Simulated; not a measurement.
# Al2N5Ti8, r2SCAN: a self-consistent calculation at fixed positions

Program: an electronic-structure code (development build), plane waves with its own PAW datasets. The cell is a crystal's, with a point defect. It was generated, and needn't be a real material.

## Input

Lengths are in Å, energies in eV and positions fractional. Keys for the starting density, mixing and convergence are left out.

```yaml
crystal:
  lattice:
    - [1.476517, 2.556619, -0.011471]
    - [-1.448238, 2.540292, -0.00782]
    - [-0.028555, -0.087121, 22.942313]
  atoms:
    - { symbol: Al, position: [0.386137, 0.294197, 0.251491] }
    - { symbol: Al, position: [0.65635, 0.676517, 0.751291] }
    - { symbol: "N", position: [0.96787, 0.022584, 0.998934] }
    - { symbol: "N", position: [0.958128, 0.994837, 0.501467] }
    - { symbol: Ti, position: [0.963624, 0.03265, 0.153282] }
    - { symbol: Ti, position: [0.984776, 0.01429, 0.652917] }
    - { symbol: Ti, position: [0.005618, 0.982747, 0.345711] }
    - { symbol: Ti, position: [0.935161, 0.050414, 0.840196] }
    - { symbol: Ti, position: [0.373408, 0.30084, 0.053599] }
    - { symbol: Ti, position: [0.7174, 0.657271, 0.555616] }
    - { symbol: Ti, position: [0.342637, 0.339098, 0.449713] }
    - { symbol: Ti, position: [0.665718, 0.68245, 0.948474] }
    - { symbol: "N", position: [0.675054, 0.648542, 0.106949] }
    - { symbol: "N", position: [0.330269, 0.342072, 0.608381] }
    - { symbol: "N", position: [0.63953, 0.707815, 0.393281] }
kpoints:
  mp_grid: { grid: [7, 7, 1], shift: [0.0, 0.0, 0.0] }
magnetization:
  spin_polarized: false
scf:
  occupations: { method: fermi_dirac }
  lower_state_search: "off"
hamiltonian:
  pseudopotentials: { kind: paw }
  xc: r2scan
basis:
  ecutwfc: 500
```

## Result

- Free energy: -23060.3461 eV per cell, -1537.3564 eV per atom (its zero depends on the PAW datasets)
- Energy extrapolated to zero smearing: -23060.2397 eV per cell
- Valence electrons: 127
- k-points at the start of the run: 25
- Spin: not polarised

Electrons near each atom are the smooth valence density's integral over a sphere (radii in Å: Al 1.40, N 1.02, Ti 1.40). The spheres may overlap, only waves up to 11 Å⁻¹ are summed, and the values aren't ionic charges.

| Atom | Electrons |
|---|---|
| Al 1 | 2.26 |
| Al 2 | 2.32 |
| N 3 | 5.16 |
| N 4 | 5.19 |
| Ti 5 | 11.72 |
| Ti 6 | 11.77 |
| Ti 7 | 11.65 |
| Ti 8 | 10.95 |
| Ti 9 | 11.86 |
| Ti 10 | 11.97 |
| Ti 11 | 11.82 |
| Ti 12 | 11.42 |
| N 13 | 5.23 |
| N 14 | 5.25 |
| N 15 | 5.17 |

Long-wave Fourier components of the smooth valence density, as its integral over the cell times exp(-iG·r), in electrons:

| h k l | d, Å | Re | Im |
|---|---|---|---|
| 0 0 1 | 22.942 | -4.20 | -2.52 |
| 0 0 2 | 11.471 | 26.8 | -5.94 |
| 0 0 3 | 7.647 | 2.05 | -4.74 |
| 0 0 4 | 5.735 | -19.1 | -3.86 |
| 0 0 5 | 4.588 | 5.97 | 1.32 |
| 0 0 6 | 3.824 | 15.6 | 6.59 |
| 0 0 7 | 3.277 | -1.22 | 4.62 |
| 0 0 8 | 2.868 | -9.47 | 4.55 |
| 0 0 9 | 2.549 | -4.02 | -1.40 |
| 1 0 0 | 2.549 | 12.9 | 9.94 |
| 1 1 0 | 2.548 | 12.7 | 1.59 |
| 1 0 -1 | 2.535 | 2.48 | 2.08 |
| 1 1 -1 | 2.535 | -0.60 | -3.81 |
| 1 0 1 | 2.532 | -5.90 | 6.14 |

This state isn't known to be the ground state.
